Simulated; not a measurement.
# Rb2AgAuI6, a composed functional +U: a self-consistent calculation at fixed positions

Program: an electronic-structure code (development build), plane waves with its own PAW datasets. The cell is a known structure type with other elements put in, at an estimated volume. It was generated, and needn't be a real material.

## Input

Lengths are in Å, energies in eV and positions fractional. Keys for the starting density, mixing and convergence are left out.

```yaml
crystal:
  lattice:
    - [0.0, 5.741337, 5.741337]
    - [5.741337, 0.0, 5.741337]
    - [5.741337, 5.741337, 0.0]
  atoms:
    - { symbol: Rb, position: [0.25, 0.25, 0.25] }
    - { symbol: Rb, position: [0.75, 0.75, 0.75] }
    - { symbol: Ag, position: [0.5, 0.5, 0.5] }
    - { symbol: Au, position: [0.0, 0.0, 0.0] }
    - { symbol: I, position: [0.76, 0.24, 0.24] }
    - { symbol: I, position: [0.24, 0.76, 0.24] }
    - { symbol: I, position: [0.24, 0.76, 0.76] }
    - { symbol: I, position: [0.76, 0.24, 0.76] }
    - { symbol: I, position: [0.24, 0.24, 0.76] }
    - { symbol: I, position: [0.76, 0.76, 0.24] }
kpoints:
  mp_grid: { grid: [3, 3, 3], shift: [0.0, 0.0, 0.0] }
magnetization:
  spin_polarized: false
scf:
  occupations: { method: fermi_dirac, width: 0.0249 }
  lower_state_search: "off"
hamiltonian:
  pseudopotentials: { kind: paw }
  xc: { exchange: r2scan, correlation: pbe }
  hubbard:
    projectors: all-electron-ortho-atomic
    sites: [{ species: I, l: p, u_eff: 6.0 }]
basis:
  ecutwfc: 500
```

## Result

- Free energy: -72486.4093 eV per cell, -7248.6409 eV per atom (its zero depends on the PAW datasets)
- Energy extrapolated to zero smearing: -72486.3944 eV per cell
- Valence electrons: 158
- k-points at the start of the run: 4
- Spin: not polarised

Electrons near each atom are the smooth valence density's integral over a sphere (radii in Å: Rb 1.40, Ag 1.40, Au 1.40, I 1.40). The spheres may overlap, only waves up to 11 Å⁻¹ are summed, and the values aren't ionic charges.

| Atom | Electrons |
|---|---|
| Rb 1 | 7.45 |
| Rb 2 | 7.45 |
| Ag 3 | 17.79 |
| Au 4 | 17.72 |
| I 5 | 15.18 |
| I 6 | 15.18 |
| I 7 | 15.18 |
| I 8 | 15.18 |
| I 9 | 15.18 |
| I 10 | 15.18 |

Eigenvalues of the Hubbard occupation matrices (for one spin):

- I 5 5p: 0.81 0.99 0.99
- I 6 5p: 0.81 0.99 0.99
- I 7 5p: 0.81 0.99 0.99
- I 8 5p: 0.81 0.99 0.99
- I 9 5p: 0.81 0.99 0.99
- I 10 5p: 0.81 0.99 0.99

Long-wave Fourier components of the smooth valence density, as its integral over the cell times exp(-iG·r), in electrons:

| h k l | d, Å | Re | Im |
|---|---|---|---|
| 0 0 1 | 6.630 | 5.39 | 0.00 |
| 0 1 0 | 6.630 | 5.39 | 0.00 |
| 1 0 0 | 6.630 | 5.39 | 0.00 |
| 1 1 1 | 6.630 | 5.39 | 0.00 |
| 0 1 1 | 5.741 | 48.4 | 0.00 |
| 1 0 1 | 5.741 | 48.4 | 0.00 |
| 1 1 0 | 5.741 | 48.4 | 0.00 |
| 1 2 1 | 4.060 | 15.4 | 0.00 |
| 2 1 1 | 4.060 | 15.4 | 0.00 |
| 0 1 -1 | 4.060 | 15.4 | 0.00 |
| 1 0 -1 | 4.060 | 15.4 | 0.00 |
| 1 1 2 | 4.060 | 15.4 | 0.00 |
| 1 -1 0 | 4.060 | 15.4 | 0.00 |
| 0 1 2 | 3.462 | -2.22 | 0.00 |

This state isn't known to be the ground state.
